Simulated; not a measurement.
# Cu2Cl2O2, PBE with spin-orbit coupling: a self-consistent calculation at fixed positions

Program: an electronic-structure code (development build), plane waves with its own PAW datasets. The cell is a known structure type with other elements put in, at an estimated volume. It was generated, and needn't be a real material.

## Input

Lengths are in Å, energies in eV and positions fractional. Keys for the starting density, mixing and convergence are left out.

```yaml
crystal:
  lattice:
    - [3.767137, 0.0, 0.0]
    - [0.0, 3.28877, 0.0]
    - [0.0, 0.0, 7.883083]
  atoms:
    - { symbol: Cu, position: [0.0, 0.5, 0.1148], spin: 1, spin_axis: [0.0, 0.0, 1.0] }
    - { symbol: Cu, position: [0.5, 0.0, 0.8852], spin: 1, spin_axis: [0.0, 0.0, 1.0] }
    - { symbol: Cl, position: [0.0, 0.0, 0.3279] }
    - { symbol: Cl, position: [0.5, 0.5, 0.6721] }
    - { symbol: O, position: [0.0, 0.0, 0.9542] }
    - { symbol: O, position: [0.5, 0.5, 0.0458] }
kpoints:
  mp_grid: { grid: [5, 6, 3], shift: [0.5, 0.0, 0.0] }
magnetization:
  noncollinear: true
  spin_orbit: true
scf:
  occupations: { method: cold, width: 0.0211 }
hamiltonian:
  pseudopotentials: { kind: paw_fr }
  xc: pbe
basis:
  ecutwfc: 420
```

## Result

- Free energy: -16541.9548 eV per cell, -2756.9925 eV per atom (its zero depends on the PAW datasets)
- Energy extrapolated to zero smearing: -16541.9550 eV per cell
- Valence electrons: 64
- k-points at the start of the run: 24
- Spin: spinor wavefunctions
- Total spin moment of the cell: about (0.0, 0.0, 0.1) μB

Electrons near each atom are the smooth valence density's integral over a sphere (radii in Å: Cu 1.40, Cl 1.28, O 0.95). The spheres may overlap, only waves up to 11 Å⁻¹ are summed, and the values aren't ionic charges. The spin moments are the program's own, under a smooth weight round each atom that overlaps its neighbours', so an atom can show some of a neighbour's spin and they needn't add up to the total.

| Atom | Electrons | Spin moment (x, y, z), μB |
|---|---|---|
| Cu 1 | 18.94 | 0.00, 0.00, 0.02 |
| Cu 2 | 18.94 | 0.00, 0.00, 0.02 |
| Cl 3 | 6.14 | 0.00, 0.00, 0.01 |
| Cl 4 | 6.14 | 0.00, 0.00, 0.01 |
| O 5 | 5.56 | 0.00, 0.00, 0.01 |
| O 6 | 5.56 | 0.00, 0.00, 0.01 |

Long-wave Fourier components of the smooth valence density, as its integral over the cell times exp(-iG·r), in electrons:

| h k l | d, Å | Re | Im |
|---|---|---|---|
| 0 0 1 | 7.883 | 32.1 | 0.00 |
| 0 0 2 | 3.942 | 7.19 | 0.00 |
| 1 0 1 | 3.399 | 0.00 | -24.4 |
| 1 0 -1 | 3.399 | 0.00 | 24.4 |
| 0 1 1 | 3.035 | 0.00 | 15.3 |
| 0 1 -1 | 3.035 | 0.00 | -15.3 |
| 1 0 2 | 2.723 | 0.00 | -18.0 |
| 1 0 -2 | 2.723 | 0.00 | 18.0 |
| 0 0 3 | 2.628 | -4.32 | 0.00 |
| 0 1 2 | 2.525 | 0.00 | 34.7 |
| 0 1 -2 | 2.525 | 0.00 | -34.7 |
| 1 1 0 | 2.478 | -13.6 | 0.00 |
| 1 -1 0 | 2.478 | -13.6 | 0.00 |
| 1 1 1 | 2.364 | -14.2 | 0.00 |

This state isn't known to be the ground state.
